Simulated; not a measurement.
# Au6In2, r2SCAN: a self-consistent calculation at fixed positions

Program: an electronic-structure code (development build), plane waves with its own PAW datasets. The cell matches entry 1510500 of the Crystallography Open Database, at 0.987 times its volume per atom.

## Input

Lengths are in Å, energies in eV and positions fractional. Keys for the starting density, mixing and convergence are left out.

```yaml
crystal:
  lattice:
    - [5.83873737, 0.0, 0.0]
    - [0.0, 4.72555381, 0.0]
    - [0.0, 0.0, 5.1457358]
  atoms:
    - { symbol: Au, position: [0.0, 0.5, 0.67] }
    - { symbol: Au, position: [0.5, 0.0, 0.33] }
    - { symbol: In, position: [0.0, 0.0, 0.33] }
    - { symbol: In, position: [0.5, 0.5, 0.67] }
    - { symbol: Au, position: [0.25, 0.0, 0.833] }
    - { symbol: Au, position: [0.75, 0.0, 0.833] }
    - { symbol: Au, position: [0.75, 0.5, 0.167] }
    - { symbol: Au, position: [0.25, 0.5, 0.167] }
kpoints:
  mp_grid: { grid: [3, 4, 4], shift: [0.5, 0.5, 0.0] }
magnetization:
  spin_polarized: false
scf:
  occupations: { method: fermi_dirac }
  lower_state_search: "off"
hamiltonian:
  pseudopotentials: { kind: paw }
  xc: r2scan
basis:
  ecutwfc: 500
```

## Result

- Free energy: -90205.6055 eV per cell, -11275.7007 eV per atom (its zero depends on the PAW datasets)
- Energy extrapolated to zero smearing: -90205.5433 eV per cell
- Valence electrons: 140
- k-points at the start of the run: 12
- Spin: not polarised

Electrons near each atom are the smooth valence density's integral over a sphere (radii in Å: Au 1.40, In 1.40). The spheres may overlap, only waves up to 11 Å⁻¹ are summed, and the values aren't ionic charges.

| Atom | Electrons |
|---|---|
| Au 1 | 17.92 |
| Au 2 | 17.92 |
| In 3 | 11.49 |
| In 4 | 11.49 |
| Au 5 | 17.92 |
| Au 6 | 17.92 |
| Au 7 | 17.92 |
| Au 8 | 17.92 |

Long-wave Fourier components of the smooth valence density, as its integral over the cell times exp(-iG·r), in electrons:

| h k l | d, Å | Re | Im |
|---|---|---|---|
| 0 0 1 | 5.146 | 6.32 | 0.00 |
| 1 0 1 | 3.861 | 0.00 | 8.72 |
| 1 0 -1 | 3.861 | 0.00 | -8.72 |
| 1 1 0 | 3.673 | -9.72 | 0.00 |
| 1 -1 0 | 3.673 | -9.72 | 0.00 |
| 0 1 1 | 3.481 | 0.00 | 7.78 |
| 0 1 -1 | 3.481 | 0.00 | -7.78 |
| 1 1 1 | 2.990 | 4.06 | 0.00 |
| 1 1 -1 | 2.990 | 4.06 | 0.00 |
| 1 -1 1 | 2.990 | 4.06 | 0.00 |
| 1 -1 -1 | 2.990 | 4.06 | 0.00 |
| 2 0 0 | 2.919 | -8.20 | 0.00 |
| 0 0 2 | 2.573 | -38.0 | 0.00 |
| 2 0 1 | 2.539 | -35.4 | 0.00 |

This state isn't known to be the ground state.
